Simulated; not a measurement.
# O2Li4Bi4, PBE: a self-consistent calculation at fixed positions

Program: an electronic-structure code (development build), plane waves with its own PAW datasets. The cell is a known structure type with other elements put in, at an estimated volume. It was generated, and needn't be a real material.

## Input

Lengths are in Å, energies in eV and positions fractional. Keys for the starting density, mixing and convergence are left out.

```yaml
crystal:
  lattice:
    - [4.99324, 4.337931, 0.0]
    - [4.99324, -4.337931, 0.0]
    - [0.74919, 0.0, -5.399155]
  atoms:
    - { symbol: O, position: [0.392, 0.392, 0.697] }
    - { symbol: O, position: [0.608, 0.608, 0.303] }
    - { symbol: Li, position: [0.854, 0.496, 0.801] }
    - { symbol: Li, position: [0.504, 0.146, 0.199] }
    - { symbol: Li, position: [0.146, 0.504, 0.199] }
    - { symbol: Li, position: [0.496, 0.854, 0.801] }
    - { symbol: Bi, position: [0.2964, 0.7036, 0.5] }
    - { symbol: Bi, position: [0.7036, 0.2964, 0.5] }
    - { symbol: Bi, position: [0.2167, 0.2167, 0.9857] }
    - { symbol: Bi, position: [0.7833, 0.7833, 0.0143] }
kpoints:
  mp_grid: { grid: [3, 3, 4], shift: [0.5, 0.5, 0.0] }
magnetization:
  spin_polarized: false
scf:
  occupations: { method: gaussian, width: 0.0802 }
  lower_state_search: "off"
hamiltonian:
  pseudopotentials: { kind: paw }
  xc: pbe
basis:
  ecutwfc: 420
```

## Result

- Free energy: -51534.9567 eV per cell, -5153.4957 eV per atom (its zero depends on the PAW datasets)
- Energy extrapolated to zero smearing: -51534.9463 eV per cell
- Valence electrons: 84
- k-points at the start of the run: 14
- Spin: not polarised

Electrons near each atom are the smooth valence density's integral over a sphere (radii in Å: O 0.95, Li 1.40, Bi 1.40). The spheres may overlap, only waves up to 11 Å⁻¹ are summed, and the values aren't ionic charges.

| Atom | Electrons |
|---|---|
| O 1 | 5.59 |
| O 2 | 5.59 |
| Li 3 | 3.02 |
| Li 4 | 3.02 |
| Li 5 | 3.02 |
| Li 6 | 3.02 |
| Bi 7 | 12.84 |
| Bi 8 | 12.84 |
| Bi 9 | 12.97 |
| Bi 10 | 12.97 |

Long-wave Fourier components of the smooth valence density, as its integral over the cell times exp(-iG·r), in electrons:

| h k l | d, Å | Re | Im |
|---|---|---|---|
| 0 1 0 | 6.522 | -12.8 | 0.00 |
| 1 0 0 | 6.522 | -12.8 | 0.00 |
| 0 0 1 | 5.399 | -0.41 | 0.00 |
| 1 1 0 | 4.946 | -1.51 | 0.00 |
| 0 1 1 | 4.358 | 17.6 | 0.00 |
| 1 0 1 | 4.358 | 17.6 | 0.00 |
| 1 -1 0 | 4.338 | 8.41 | 0.00 |
| 0 1 -1 | 3.986 | 7.46 | 0.00 |
| 1 0 -1 | 3.986 | 7.46 | 0.00 |
| 1 1 1 | 3.926 | -42.1 | 0.00 |
| 1 1 -1 | 3.420 | -34.8 | 0.00 |
| 1 -1 1 | 3.382 | 27.9 | 0.00 |
| 1 -1 -1 | 3.382 | 27.9 | 0.00 |
| 0 2 0 | 3.261 | -25.3 | 0.00 |

This state isn't known to be the ground state.
